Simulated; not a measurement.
# Sm3Ge4Li4, PBE: a self-consistent calculation at fixed positions

Program: an electronic-structure code (development build), plane waves with its own PAW datasets. The cell is a known structure type with other elements put in, at an estimated volume. It was generated, and needn't be a real material.

## Input

Lengths are in Å, energies in eV and positions fractional. Keys for the starting density, mixing and convergence are left out.

```yaml
crystal:
  lattice:
    - [0.0, 6.8294986, 0.0]
    - [4.43258836, 0.0, 0.0]
    - [2.21629418, 3.4147493, -7.35288695]
  atoms:
    - { symbol: Sm, position: [0.0, 0.0, 0.0], spin: 5.0 }
    - { symbol: Sm, position: [0.36847, 0.86847, 0.26306], spin: -5.0 }
    - { symbol: Sm, position: [0.63153, 0.13153, 0.73694], spin: 5.0 }
    - { symbol: Ge, position: [0.68411, 0.5, 0.0], spin: 0.0 }
    - { symbol: Ge, position: [0.31589, 0.5, 0.0], spin: 0.0 }
    - { symbol: Ge, position: [0.21337, 0.21337, 0.57326], spin: 0.0 }
    - { symbol: Ge, position: [0.78663, 0.78663, 0.42674], spin: 0.0 }
    - { symbol: Li, position: [0.6387, 0.3293, 0.3414], spin: 0.0 }
    - { symbol: Li, position: [0.0199, 0.3293, 0.3414], spin: 0.0 }
    - { symbol: Li, position: [0.3613, 0.6707, 0.6586], spin: 0.0 }
    - { symbol: Li, position: [0.9801, 0.6707, 0.6586], spin: 0.0 }
kpoints:
  mp_grid: { grid: [3, 4, 3], shift: [0.0, 0.0, 0.0] }
magnetization:
  spin_polarized: true
scf:
  occupations: { method: fermi_dirac, width: 0.0199 }
hamiltonian:
  pseudopotentials: { kind: paw }
  xc: pbe
basis:
  ecutwfc: 420
```

## Result

- Free energy: -42738.2402 eV per cell, -3885.2946 eV per atom (its zero depends on the PAW datasets)
- Energy extrapolated to zero smearing: -42738.2193 eV per cell
- Valence electrons: 116
- k-points at the start of the run: 19 (the crystal's symmetry wasn't imposed)
- Spin: collinear
- Total spin moment of the cell: about 5.5 μB

Electrons near each atom are the smooth valence density's integral over a sphere (radii in Å: Sm 1.40, Ge 1.40, Li 1.40). The spheres may overlap, only waves up to 11 Å⁻¹ are summed, and the values aren't ionic charges. The spin moments are the program's own, from other spheres that don't overlap.

| Atom | Electrons | Spin moment, μB |
|---|---|---|
| Sm 1 | 13.71 | 5.50 |
| Sm 2 | 13.74 | -5.56 |
| Sm 3 | 13.74 | 5.54 |
| Ge 4 | 13.01 | -0.02 |
| Ge 5 | 13.01 | -0.02 |
| Ge 6 | 12.93 | -0.01 |
| Ge 7 | 12.93 | -0.02 |
| Li 8 | 2.91 | -0.02 |
| Li 9 | 2.91 | -0.02 |
| Li 10 | 2.91 | 0.01 |
| Li 11 | 2.91 | 0.01 |

Long-wave Fourier components of the smooth valence density, as its integral over the cell times exp(-iG·r), in electrons:

| h k l | d, Å | Re | Im |
|---|---|---|---|
| 0 0 1 | 7.353 | 8.62 | 0.00 |
| 1 0 0 | 6.194 | -7.37 | 0.00 |
| 1 0 1 | 6.194 | -7.37 | 0.00 |
| 0 1 0 | 4.244 | 4.77 | 0.00 |
| 0 1 1 | 4.244 | 4.77 | 0.00 |
| 1 0 2 | 3.982 | 1.62 | 0.01 |
| 1 0 -1 | 3.982 | 1.62 | -0.01 |
| 1 1 1 | 3.718 | 17.0 | 0.00 |
| 1 -1 0 | 3.718 | 17.0 | 0.00 |
| 0 0 2 | 3.676 | 21.2 | 0.00 |
| 2 0 1 | 3.415 | 30.0 | 0.00 |
| 1 1 0 | 3.318 | 2.49 | 0.00 |
| 1 1 2 | 3.318 | 2.50 | 0.00 |
| 1 -1 1 | 3.318 | 2.49 | 0.00 |

This state isn't known to be the ground state. An open f shell has many self-consistent states, and a run often ends in a higher one.
